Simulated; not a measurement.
# As, PBE: a self-consistent calculation at fixed positions

Program: an electronic-structure code (development build), plane waves with its own PAW datasets. The system is an isolated atom, molecule or cluster in a periodic box.

## Input

Lengths are in Å, energies in eV and positions fractional. Keys for the starting density, mixing and convergence are left out.

```yaml
crystal:
  lattice:
    - [8.571876, 0.0, 0.0]
    - [0.0, 9.075044, 0.0]
    - [0.0, 0.0, 8.255252]
  atoms:
    - { symbol: As, position: [0.844818, 0.067176, 0.842143] }
kpoints:
  mp_grid: { grid: [1, 1, 1], shift: [0.0, 0.0, 0.0] }
magnetization:
  spin_polarized: false
scf:
  occupations: { method: fermi_dirac }
  lower_state_search: "off"
hamiltonian:
  pseudopotentials: { kind: paw }
  xc: pbe
basis:
  ecutwfc: 420
```

## Result

- Free energy: -4851.8737 eV per cell, -4851.8737 eV per atom (its zero depends on the PAW datasets)
- Energy extrapolated to zero smearing: -4851.6658 eV per cell
- Valence electrons: 15
- k-points at the start of the run: 1
- Spin: not polarised

Electrons near each atom are the smooth valence density's integral over a sphere (radii in Å: As 1.40). The spheres may overlap, only waves up to 11 Å⁻¹ are summed, and the values aren't ionic charges.

| Atom | Electrons |
|---|---|
| As 1 | 13.43 |

Long-wave Fourier components of the smooth valence density, as its integral over the cell times exp(-iG·r), in electrons:

| h k l | d, Å | Re | Im |
|---|---|---|---|
| 0 1 0 | 9.075 | 12.9 | -5.80 |
| 1 0 0 | 8.572 | 7.90 | 11.6 |
| 0 0 1 | 8.255 | 7.66 | 11.7 |
| 1 1 0 | 6.231 | 11.4 | 7.01 |
| 1 -1 0 | 6.231 | 2.31 | 13.1 |
| 0 1 1 | 6.107 | 11.2 | 7.17 |
| 0 1 -1 | 6.107 | 2.08 | -13.1 |
| 1 0 1 | 5.946 | -5.10 | 12.2 |
| 1 0 -1 | 5.946 | 13.2 | -0.22 |
| 1 1 1 | 4.974 | 0.33 | 12.6 |
| 1 1 -1 | 4.974 | 11.4 | -5.35 |
| 1 -1 1 | 4.974 | -9.19 | 8.60 |
| 1 -1 -1 | 4.974 | 11.6 | 4.96 |
| 0 2 0 | 4.537 | 8.10 | -9.11 |

This state isn't known to be the ground state.
